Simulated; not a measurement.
# Ti2Sm2Ge2GdBi2O4I, r2SCAN: a self-consistent calculation at fixed positions

Program: an electronic-structure code (development build), plane waves with its own PAW datasets. The cell is a stack of two films. It was generated, and needn't be a real material.

## Input

Lengths are in Å, energies in eV and positions fractional. Keys for the starting density, mixing and convergence are left out.

```yaml
crystal:
  lattice:
    - [3.879233, -0.033685, 0.023475]
    - [0.033685, -3.855577, 0.012641]
    - [0.106346, -0.057263, 18.469991]
  atoms:
    - { symbol: Ti, position: [0.393113, 0.479059, 0.066257] }
    - { symbol: Ti, position: [0.896514, 0.983746, 0.068902] }
    - { symbol: Sm, position: [0.383092, 0.994945, 0.359166] }
    - { symbol: Sm, position: [0.912349, 0.47814, 0.218854] }
    - { symbol: Ge, position: [0.403401, 0.980024, 0.199259] }
    - { symbol: Ge, position: [0.897115, 0.479624, 0.375049] }
    - { symbol: Gd, position: [0.068954, 0.208477, 0.657379] }
    - { symbol: Bi, position: [0.559933, 0.708111, 0.530028] }
    - { symbol: Bi, position: [0.561603, 0.713955, 0.790273] }
    - { symbol: O, position: [0.057745, 0.713617, 0.587097] }
    - { symbol: O, position: [0.567721, 0.226161, 0.588187] }
    - { symbol: O, position: [0.060993, 0.706071, 0.736336] }
    - { symbol: O, position: [0.56932, 0.215333, 0.736049] }
    - { symbol: I, position: [0.052733, 0.209057, 0.911189] }
kpoints:
  mp_grid: { grid: [5, 5, 1], shift: [0.0, 0.5, 0.5] }
magnetization:
  spin_polarized: false
scf:
  occupations: { method: fermi_dirac, width: 0.0513 }
  lower_state_search: standard
hamiltonian:
  pseudopotentials: { kind: paw }
  xc: r2scan
basis:
  ecutwfc: 500
```

## Result

- Free energy: -74087.4167 eV per cell, -5291.9583 eV per atom (its zero depends on the PAW datasets)
- Energy extrapolated to zero smearing: -74087.3049 eV per cell
- Valence electrons: 173
- k-points at the start of the run: 13
- Spin: not polarised

Electrons near each atom are the smooth valence density's integral over a sphere (radii in Å: Ti 1.40, Sm 1.40, Ge 1.40, Gd 1.40, Bi 1.40, O 0.95, I 1.40). The spheres may overlap, only waves up to 11 Å⁻¹ are summed, and the values aren't ionic charges.

| Atom | Electrons |
|---|---|
| Ti 1 | 10.75 |
| Ti 2 | 10.78 |
| Sm 3 | 13.88 |
| Sm 4 | 13.88 |
| Ge 5 | 13.27 |
| Ge 6 | 13.28 |
| Gd 7 | 15.91 |
| Bi 8 | 12.82 |
| Bi 9 | 12.84 |
| O 10 | 5.77 |
| O 11 | 5.77 |
| O 12 | 5.76 |
| O 13 | 5.76 |
| I 14 | 15.12 |

Long-wave Fourier components of the smooth valence density, as its integral over the cell times exp(-iG·r), in electrons:

| h k l | d, Å | Re | Im |
|---|---|---|---|
| 0 0 1 | 18.469 | -8.28 | -1.48 |
| 0 0 2 | 9.234 | -17.6 | -14.5 |
| 0 0 3 | 6.156 | 7.42 | -1.40 |
| 0 0 4 | 4.617 | -13.8 | -4.79 |
| 1 0 0 | 3.879 | 6.26 | -2.77 |
| 0 1 0 | 3.855 | 1.02 | -6.63 |
| 1 0 1 | 3.805 | 8.14 | 0.23 |
| 1 0 -1 | 3.787 | 6.89 | -9.35 |
| 0 1 1 | 3.779 | 10.3 | -8.56 |
| 0 1 -1 | 3.769 | 0.91 | -9.82 |
| 0 0 5 | 3.694 | 15.6 | 13.4 |
| 1 0 2 | 3.591 | -2.41 | 3.08 |
| 0 1 2 | 3.565 | -2.47 | -3.24 |
| 1 0 -2 | 3.561 | 3.33 | -0.08 |

This state isn't known to be the ground state.
